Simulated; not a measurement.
# Cd4O3, r2SCAN: a self-consistent calculation at fixed positions

Program: an electronic-structure code (development build), plane waves with its own PAW datasets. The cell is a crystal's, with a point defect. It was generated, and needn't be a real material.

## Input

Lengths are in Å, energies in eV and positions fractional. Keys for the starting density, mixing and convergence are left out.

```yaml
crystal:
  lattice:
    - [-2.345738, -0.015352, 2.433871]
    - [2.32436, -4.811131, 2.443197]
    - [2.366536, 4.822603, 2.423965]
  atoms:
    - { symbol: Cd, position: [0.006005, 0.009164, 0.014366] }
    - { symbol: Cd, position: [0.98798, 0.489956, 0.499012] }
    - { symbol: Cd, position: [0.467076, 0.974396, 0.50179] }
    - { symbol: Cd, position: [0.484051, 0.50627, 0.996986] }
    - { symbol: O, position: [0.025556, 0.760668, 0.245992] }
    - { symbol: O, position: [0.512321, 0.229857, 0.244962] }
    - { symbol: O, position: [0.516781, 0.757914, 0.743934] }
kpoints:
  mp_grid: { grid: [5, 3, 3], shift: [0.5, 0.0, 0.0] }
magnetization:
  spin_polarized: false
scf:
  occupations: { method: gaussian, width: 0.1365 }
  lower_state_search: "off"
hamiltonian:
  pseudopotentials: { kind: paw }
  xc: r2scan
basis:
  ecutwfc: 500
```

## Result

- Free energy: -34776.8121 eV per cell, -4968.1160 eV per atom (its zero depends on the PAW datasets)
- Energy extrapolated to zero smearing: -34776.7997 eV per cell
- Valence electrons: 98
- k-points at the start of the run: 23
- Spin: not polarised

Electrons near each atom are the smooth valence density's integral over a sphere (radii in Å: Cd 1.40, O 0.95). The spheres may overlap, only waves up to 11 Å⁻¹ are summed, and the values aren't ionic charges.

| Atom | Electrons |
|---|---|
| Cd 1 | 18.66 |
| Cd 2 | 18.56 |
| Cd 3 | 18.69 |
| Cd 4 | 18.61 |
| O 5 | 5.62 |
| O 6 | 5.59 |
| O 7 | 5.59 |

Long-wave Fourier components of the smooth valence density, as its integral over the cell times exp(-iG·r), in electrons:

| h k l | d, Å | Re | Im |
|---|---|---|---|
| 0 0 1 | 5.540 | 0.05 | -6.66 |
| 0 1 0 | 5.521 | 1.16 | 6.90 |
| 0 1 -1 | 4.817 | 5.59 | 0.16 |
| 1 0 0 | 3.378 | -4.55 | -3.77 |
| 0 1 1 | 3.377 | -4.73 | -3.92 |
| 1 1 0 | 2.928 | 1.01 | -2.62 |
| 1 0 1 | 2.917 | -0.89 | -6.17 |
| 0 1 -2 | 2.904 | -1.60 | 0.04 |
| 0 2 -1 | 2.896 | 1.64 | -11.7 |
| 1 0 -1 | 2.853 | 0.72 | 5.85 |
| 1 -1 0 | 2.837 | -1.15 | -2.99 |
| 1 1 -1 | 2.778 | 37.4 | 8.69 |
| 0 0 2 | 2.770 | 37.8 | -2.72 |
| 0 2 0 | 2.761 | 37.3 | 3.11 |

This state isn't known to be the ground state.
